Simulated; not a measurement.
# OsO4H8, a composed functional: a self-consistent calculation at fixed positions

Program: an electronic-structure code (development build), plane waves with its own PAW datasets. The system is an isolated atom, molecule or cluster in a periodic box.

## Input

Lengths are in Å, energies in eV and positions fractional. Keys for the starting density, mixing and convergence are left out.

```yaml
crystal:
  lattice:
    - [15.5306, 0.0, 0.0]
    - [0.0, 15.5306, 0.0]
    - [0.0, 0.0, 15.5306]
  atoms:
    - { symbol: Os, position: [0.5, 0.5, 0.5] }
    - { symbol: O, position: [0.580215206, 0.580215206, 0.580215206] }
    - { symbol: H, position: [0.581452581, 0.581452581, 0.64264803] }
    - { symbol: H, position: [0.622249547, 0.622249547, 0.561054098] }
    - { symbol: O, position: [0.580215206, 0.419784794, 0.419784794] }
    - { symbol: H, position: [0.622249547, 0.377750453, 0.438945902] }
    - { symbol: H, position: [0.581452581, 0.418547419, 0.35735197] }
    - { symbol: O, position: [0.419784794, 0.580215206, 0.419784794] }
    - { symbol: H, position: [0.377750453, 0.622249547, 0.438945902] }
    - { symbol: H, position: [0.418547419, 0.581452581, 0.35735197] }
    - { symbol: O, position: [0.419784794, 0.419784794, 0.580215206] }
    - { symbol: H, position: [0.418547419, 0.418547419, 0.64264803] }
    - { symbol: H, position: [0.377750453, 0.377750453, 0.561054098] }
kpoints:
  mp_grid: { grid: [1, 1, 1], shift: [0.0, 0.0, 0.0] }
magnetization:
  spin_polarized: false
scf:
  occupations: { method: fermi_dirac }
  lower_state_search: "off"
hamiltonian:
  pseudopotentials: { kind: paw }
  xc:
    exchange: { pbe: { weight: 1.0, kappa: 0.876, mu: 0.2128 } }
    correlation: pbe
basis:
  ecutwfc: 420
```

## Result

- Free energy: -13761.9480 eV per cell, -1058.6114 eV per atom (its zero depends on the PAW datasets)
- Energy extrapolated to zero smearing: -13761.6584 eV per cell
- Valence electrons: 48
- k-points at the start of the run: 1
- Spin: not polarised

Electrons near each atom are the smooth valence density's integral over a sphere (radii in Å: Os 1.40, O 0.95, H 0.66). The spheres may overlap, only waves up to 11 Å⁻¹ are summed, and the values aren't ionic charges.

| Atom | Electrons |
|---|---|
| Os 1 | 14.62 |
| O 2 | 5.99 |
| H 3 | 1.04 |
| H 4 | 1.04 |
| O 5 | 5.99 |
| H 6 | 1.04 |
| H 7 | 1.04 |
| O 8 | 5.99 |
| H 9 | 1.04 |
| H 10 | 1.04 |
| O 11 | 5.99 |
| H 12 | 1.04 |
| H 13 | 1.04 |

Long-wave Fourier components of the smooth valence density, as its integral over the cell times exp(-iG·r), in electrons:

| h k l | d, Å | Re | Im |
|---|---|---|---|
| 0 0 1 | 15.531 | -42.5 | 0.00 |
| 0 1 0 | 15.531 | -42.6 | 0.00 |
| 1 0 0 | 15.531 | -42.6 | 0.00 |
| 0 1 1 | 10.982 | 37.9 | 0.00 |
| 0 1 -1 | 10.982 | 37.9 | 0.00 |
| 1 0 1 | 10.982 | 37.9 | 0.00 |
| 1 0 -1 | 10.982 | 37.9 | 0.00 |
| 1 1 0 | 10.982 | 38.1 | 0.00 |
| 1 -1 0 | 10.982 | 38.1 | 0.00 |
| 1 1 1 | 8.967 | -34.1 | -3.84 |
| 1 1 -1 | 8.967 | -34.1 | 3.84 |
| 1 -1 1 | 8.967 | -34.1 | 3.84 |
| 1 -1 -1 | 8.967 | -34.1 | -3.84 |
| 0 0 2 | 7.765 | 28.8 | 0.00 |

This state isn't known to be the ground state.
